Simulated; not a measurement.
# NDy, r2SCAN: a self-consistent calculation at fixed positions

Program: an electronic-structure code (development build), plane waves with its own PAW datasets. The cell is a crystal's, with a point defect. It was generated, and needn't be a real material.

## Input

Lengths are in Å, energies in eV and positions fractional. Keys for the starting density, mixing and convergence are left out.

```yaml
crystal:
  lattice:
    - [0.021088, 2.375685, 2.337004]
    - [2.477646, -0.011038, 2.369129]
    - [2.494108, 2.424272, -0.027499]
  atoms:
    - { symbol: "N", position: [0.999197, 0.98056, 0.016017] }
    - { symbol: Dy, position: [0.489467, 0.520853, 0.481949] }
kpoints:
  mp_grid: { grid: [7, 6, 6], shift: [0.0, 0.0, 0.0] }
magnetization:
  spin_polarized: false
scf:
  occupations: { method: fermi_dirac }
  lower_state_search: standard
hamiltonian:
  pseudopotentials: { kind: paw }
  xc: r2scan
basis:
  ecutwfc: 500
```

## Result

- Free energy: -11001.6165 eV per cell, -5500.8082 eV per atom (its zero depends on the PAW datasets)
- Energy extrapolated to zero smearing: -11001.5026 eV per cell
- Valence electrons: 25
- k-points at the start of the run: 128
- Spin: not polarised

Electrons near each atom are the smooth valence density's integral over a sphere (radii in Å: N 1.02, Dy 1.40). The spheres may overlap, only waves up to 11 Å⁻¹ are summed, and the values aren't ionic charges.

| Atom | Electrons |
|---|---|
| N 1 | 4.89 |
| Dy 2 | 18.02 |

Long-wave Fourier components of the smooth valence density, as its integral over the cell times exp(-iG·r), in electrons:

| h k l | d, Å | Re | Im |
|---|---|---|---|
| 0 0 1 | 2.824 | -8.64 | -1.71 |
| 0 1 0 | 2.800 | -8.57 | 1.97 |
| 1 1 1 | 2.780 | -8.59 | -0.49 |
| 1 0 0 | 2.748 | -8.51 | -0.77 |
| 0 1 1 | 2.475 | 13.7 | -0.12 |
| 1 0 1 | 2.405 | 13.1 | 1.58 |
| 1 1 0 | 2.366 | 13.0 | -0.29 |
| 1 1 2 | 1.738 | 8.41 | 1.01 |
| 1 2 1 | 1.712 | 8.24 | -0.34 |
| 1 -1 0 | 1.712 | 8.13 | 1.16 |
| 1 0 -1 | 1.708 | 8.23 | -0.17 |
| 0 1 -1 | 1.708 | 8.02 | -1.32 |
| 2 1 1 | 1.666 | 7.82 | 0.79 |
| 0 1 2 | 1.491 | -4.39 | -0.58 |

This state isn't known to be the ground state.
